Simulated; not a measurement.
# NSbCa3, r2SCAN: a self-consistent calculation at fixed positions

Program: an electronic-structure code (development build), plane waves with its own PAW datasets. The cell is a known structure type with other elements put in, at an estimated volume. It was generated, and needn't be a real material.

## Input

Lengths are in Å, energies in eV and positions fractional. Keys for the starting density, mixing and convergence are left out.

```yaml
crystal:
  lattice:
    - [5.051939, 0.0, 0.0]
    - [0.0, 5.051939, 0.0]
    - [0.0, 0.0, 5.051939]
  atoms:
    - { symbol: "N", position: [0.0, 0.0, 0.0] }
    - { symbol: Sb, position: [0.5, 0.5, 0.5] }
    - { symbol: Ca, position: [0.0, 0.5, 0.5] }
    - { symbol: Ca, position: [0.5, 0.0, 0.5] }
    - { symbol: Ca, position: [0.5, 0.5, 0.0] }
kpoints:
  mp_grid: { grid: [4, 4, 4], shift: [0.5, 0.5, 0.5] }
magnetization:
  spin_polarized: false
scf:
  occupations: { method: cold, width: 0.2503 }
  lower_state_search: "off"
hamiltonian:
  pseudopotentials: { kind: paw }
  xc: r2scan
basis:
  ecutwfc: 500
```

## Result

- Free energy: -12343.2921 eV per cell, -2468.6584 eV per atom (its zero depends on the PAW datasets)
- Energy extrapolated to zero smearing: -12343.2921 eV per cell
- Valence electrons: 50
- k-points at the start of the run: 4
- Spin: not polarised

Electrons near each atom are the smooth valence density's integral over a sphere (radii in Å: N 1.02, Sb 1.40, Ca 1.40). The spheres may overlap, only waves up to 11 Å⁻¹ are summed, and the values aren't ionic charges.

| Atom | Electrons |
|---|---|
| N 1 | 4.27 |
| Sb 2 | 14.07 |
| Ca 3 | 8.72 |
| Ca 4 | 8.72 |
| Ca 5 | 8.72 |

Long-wave Fourier components of the smooth valence density, as its integral over the cell times exp(-iG·r), in electrons:

| h k l | d, Å | Re | Im |
|---|---|---|---|
| 0 0 1 | 5.052 | -15.5 | 0.00 |
| 0 1 0 | 5.052 | -15.5 | 0.00 |
| 1 0 0 | 5.052 | -15.5 | 0.00 |
| 0 1 1 | 3.572 | 8.03 | 0.00 |
| 0 1 -1 | 3.572 | 8.03 | 0.00 |
| 1 0 1 | 3.572 | 8.03 | 0.00 |
| 1 0 -1 | 3.572 | 8.03 | 0.00 |
| 1 1 0 | 3.572 | 8.03 | 0.00 |
| 1 -1 0 | 3.572 | 8.03 | 0.00 |
| 1 1 1 | 2.917 | 11.0 | 0.00 |
| 1 1 -1 | 2.917 | 11.0 | 0.00 |
| 1 -1 1 | 2.917 | 11.0 | 0.00 |
| 1 -1 -1 | 2.917 | 11.0 | 0.00 |
| 0 0 2 | 2.526 | 24.7 | 0.00 |

This state isn't known to be the ground state.
